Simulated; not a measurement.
# H4S4Li4, a composed functional: a self-consistent calculation at fixed positions

Program: an electronic-structure code (development build), plane waves with its own PAW datasets. The cell is strained, with displaced atoms. It was generated, and needn't be a real material.

## Input

Lengths are in Å, energies in eV and positions fractional. Keys for the starting density, mixing and convergence are left out.

```yaml
crystal:
  lattice:
    - [6.249699, 0.062371, -0.051506]
    - [0.039942, 3.938761, -0.021752]
    - [-0.065615, -0.043271, 8.013457]
  atoms:
    - { symbol: H, position: [0.996704, 0.01933, 0.450852] }
    - { symbol: H, position: [0.018344, 0.006668, 0.947808] }
    - { symbol: H, position: [0.472663, 0.152703, 0.00459] }
    - { symbol: H, position: [0.511074, 0.879667, 0.504847] }
    - { symbol: S, position: [0.539151, 0.460769, 0.001834] }
    - { symbol: S, position: [0.527206, 0.528924, 0.511557] }
    - { symbol: S, position: [0.987525, 0.999634, 0.260727] }
    - { symbol: S, position: [0.009084, 0.042005, 0.771079] }
    - { symbol: Li, position: [0.278604, 0.457659, 0.743086] }
    - { symbol: Li, position: [0.736069, 0.505455, 0.270087] }
    - { symbol: Li, position: [0.702033, 0.463568, 0.734478] }
    - { symbol: Li, position: [0.255666, 0.487556, 0.252177] }
kpoints:
  mp_grid: { grid: [3, 5, 3], shift: [0.5, 0.0, 0.5] }
magnetization:
  spin_polarized: false
scf:
  occupations: { method: fermi_dirac }
  lower_state_search: "off"
hamiltonian:
  pseudopotentials: { kind: paw }
  xc: { exchange: r2scan, correlation: pbesol }
basis:
  ecutwfc: 500
```

## Result

- Free energy: -4530.7552 eV per cell, -377.5629 eV per atom (its zero depends on the PAW datasets)
- Energy extrapolated to zero smearing: -4530.7552 eV per cell
- Valence electrons: 40
- k-points at the start of the run: 23
- Spin: not polarised

Electrons near each atom are the smooth valence density's integral over a sphere (radii in Å: H 0.66, S 1.32, Li 1.40). The spheres may overlap, only waves up to 11 Å⁻¹ are summed, and the values aren't ionic charges.

| Atom | Electrons |
|---|---|
| H 1 | 0.61 |
| H 2 | 0.68 |
| H 3 | 0.81 |
| H 4 | 0.71 |
| S 5 | 5.61 |
| S 6 | 5.59 |
| S 7 | 5.38 |
| S 8 | 5.45 |
| Li 9 | 2.69 |
| Li 10 | 2.82 |
| Li 11 | 3.05 |
| Li 12 | 2.52 |

Long-wave Fourier components of the smooth valence density, as its integral over the cell times exp(-iG·r), in electrons:

| h k l | d, Å | Re | Im |
|---|---|---|---|
| 0 0 1 | 8.012 | -0.31 | 0.37 |
| 1 0 0 | 6.248 | -1.17 | 2.00 |
| 1 0 -1 | 4.966 | -0.28 | 0.68 |
| 1 0 1 | 4.889 | 1.09 | -1.44 |
| 0 0 2 | 4.006 | -5.82 | 1.76 |
| 0 1 0 | 3.938 | -6.17 | -2.56 |
| 0 1 -1 | 3.549 | -0.97 | -2.37 |
| 0 1 1 | 3.519 | 2.35 | -2.84 |
| 1 0 -2 | 3.398 | -11.7 | -1.61 |
| 1 1 0 | 3.362 | 13.7 | -1.79 |
| 1 0 2 | 3.348 | -11.7 | 4.06 |
| 1 -1 0 | 3.302 | 13.9 | -0.88 |
| 2 0 0 | 3.124 | 5.91 | -2.74 |
| 1 1 -1 | 3.120 | -0.67 | 1.20 |

This state isn't known to be the ground state.
